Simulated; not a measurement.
# Ru2Pb4, r2SCAN: a self-consistent calculation at fixed positions

Program: an electronic-structure code (development build), plane waves with its own PAW datasets. The cell is a known structure type with other elements put in, then strained and with its atoms displaced. It was generated, and needn't be a real material.

## Input

Lengths are in Å, energies in eV and positions fractional. Keys for the starting density, mixing and convergence are left out.

```yaml
crystal:
  lattice:
    - [6.135585, -0.111733, 0.002]
    - [-0.111733, 6.2623, 0.024694]
    - [0.001379, 0.017023, 4.186639]
  atoms:
    - { symbol: Ru, position: [0.00361, 0.008001, 0.955689] }
    - { symbol: Ru, position: [0.470409, 0.501066, 0.50828] }
    - { symbol: Pb, position: [0.375048, 0.281057, 0.019335] }
    - { symbol: Pb, position: [0.172365, 0.863574, 0.487217] }
    - { symbol: Pb, position: [0.625219, 0.709475, 0.057891] }
    - { symbol: Pb, position: [0.831339, 0.173312, 0.512026] }
kpoints:
  mp_grid: { grid: [3, 3, 4], shift: [0.0, 0.5, 0.0] }
magnetization:
  spin_polarized: false
scf:
  occupations: { method: fermi_dirac, width: 0.0146 }
  lower_state_search: "off"
hamiltonian:
  pseudopotentials: { kind: paw }
  xc: r2scan
basis:
  ecutwfc: 500
```

## Result

- Free energy: -59460.1035 eV per cell, -9910.0172 eV per atom (its zero depends on the PAW datasets)
- Energy extrapolated to zero smearing: -59460.1017 eV per cell
- Valence electrons: 88
- k-points at the start of the run: 19
- Spin: not polarised

Electrons near each atom are the smooth valence density's integral over a sphere (radii in Å: Ru 1.40, Pb 1.40). The spheres may overlap, only waves up to 11 Å⁻¹ are summed, and the values aren't ionic charges.

| Atom | Electrons |
|---|---|
| Ru 1 | 15.52 |
| Ru 2 | 15.35 |
| Pb 3 | 12.20 |
| Pb 4 | 12.25 |
| Pb 5 | 12.14 |
| Pb 6 | 12.20 |

Long-wave Fourier components of the smooth valence density, as its integral over the cell times exp(-iG·r), in electrons:

| h k l | d, Å | Re | Im |
|---|---|---|---|
| 0 1 0 | 6.259 | 7.89 | -2.31 |
| 1 0 0 | 6.133 | -5.08 | -3.04 |
| 1 -1 0 | 4.462 | 33.2 | 1.25 |
| 1 1 0 | 4.304 | 33.9 | -1.54 |
| 0 0 1 | 4.186 | -1.06 | -0.67 |
| 0 1 1 | 3.493 | 11.5 | 3.26 |
| 0 1 -1 | 3.467 | 5.18 | -3.44 |
| 1 0 1 | 3.459 | 1.98 | 6.89 |
| 1 0 -1 | 3.456 | 1.17 | -3.90 |
| 0 2 0 | 3.130 | 0.40 | -0.67 |
| 2 0 0 | 3.066 | 10.7 | 3.29 |
| 1 -1 -1 | 3.061 | 19.4 | -1.53 |
| 1 -1 1 | 3.045 | 18.6 | -1.43 |
| 1 1 1 | 3.010 | -24.2 | 4.61 |

This state isn't known to be the ground state.
